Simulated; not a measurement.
# Pt4Sb8, a composed functional: a self-consistent calculation at fixed positions

Program: an electronic-structure code (development build), plane waves with its own PAW datasets. The cell is a known structure type with other elements put in, then strained and with its atoms displaced. It was generated, and needn't be a real material.

## Input

Lengths are in Å, energies in eV and positions fractional. Keys for the starting density, mixing and convergence are left out.

```yaml
crystal:
  lattice:
    - [6.342143, -0.063155, -0.032966]
    - [-0.063155, 6.556453, 0.101403]
    - [-0.032966, 0.101403, 6.236535]
  atoms:
    - { symbol: Pt, position: [0.009578, 0.05991, 0.999542] }
    - { symbol: Pt, position: [0.496691, 0.989437, 0.513352] }
    - { symbol: Pt, position: [0.500797, 0.480809, 0.015211] }
    - { symbol: Pt, position: [0.992532, 0.467307, 0.478371] }
    - { symbol: Sb, position: [0.361507, 0.328223, 0.389683] }
    - { symbol: Sb, position: [0.096547, 0.572095, 0.912282] }
    - { symbol: Sb, position: [0.889078, 0.115225, 0.654691] }
    - { symbol: Sb, position: [0.5931, 0.854355, 0.130026] }
    - { symbol: Sb, position: [0.58493, 0.630523, 0.613481] }
    - { symbol: Sb, position: [0.888821, 0.375973, 0.141678] }
    - { symbol: Sb, position: [0.110773, 0.865975, 0.404155] }
    - { symbol: Sb, position: [0.384753, 0.081033, 0.904609] }
kpoints:
  mp_grid: { grid: [3, 3, 3], shift: [0.0, 0.0, 0.0] }
magnetization:
  spin_polarized: false
scf:
  occupations: { method: tetrahedron }
  lower_state_search: "off"
hamiltonian:
  pseudopotentials: { kind: paw }
  xc:
    exchange: { pbe: { weight: 1.0, kappa: 0.862, mu: 0.2178 } }
    correlation: lyp
basis:
  ecutwfc: 420
```

## Result

- Free energy: -101868.8200 eV per cell, -8489.0683 eV per atom (its zero depends on the PAW datasets)
- Valence electrons: 192
- k-points at the start of the run: 14
- Spin: not polarised

Electrons near each atom are the smooth valence density's integral over a sphere (radii in Å: Pt 1.40, Sb 1.40). The spheres may overlap, only waves up to 11 Å⁻¹ are summed, and the values aren't ionic charges.

| Atom | Electrons |
|---|---|
| Pt 1 | 17.47 |
| Pt 2 | 17.38 |
| Pt 3 | 17.16 |
| Pt 4 | 17.37 |
| Sb 5 | 13.37 |
| Sb 6 | 13.42 |
| Sb 7 | 13.53 |
| Sb 8 | 13.40 |
| Sb 9 | 13.27 |
| Sb 10 | 13.92 |
| Sb 11 | 13.25 |
| Sb 12 | 13.51 |

Long-wave Fourier components of the smooth valence density, as its integral over the cell times exp(-iG·r), in electrons:

| h k l | d, Å | Re | Im |
|---|---|---|---|
| 0 1 0 | 6.553 | 0.99 | -10.4 |
| 1 0 0 | 6.341 | 0.40 | -4.24 |
| 0 0 1 | 6.234 | 1.16 | -4.16 |
| 1 -1 0 | 4.602 | -3.71 | 9.65 |
| 0 1 1 | 4.590 | -3.69 | 1.56 |
| 1 1 0 | 4.513 | -8.58 | -15.9 |
| 1 0 -1 | 4.468 | 2.46 | 1.15 |
| 0 1 -1 | 4.447 | -2.53 | -12.5 |
| 1 0 1 | 4.423 | -0.47 | -0.73 |
| 1 -1 -1 | 3.755 | 20.0 | 1.06 |
| 1 1 1 | 3.682 | 16.0 | 2.21 |
| 1 -1 1 | 3.651 | 10.4 | 4.68 |
| 1 1 -1 | 3.631 | 16.3 | -8.91 |
| 0 2 0 | 3.276 | 45.2 | 2.59 |

This state isn't known to be the ground state.
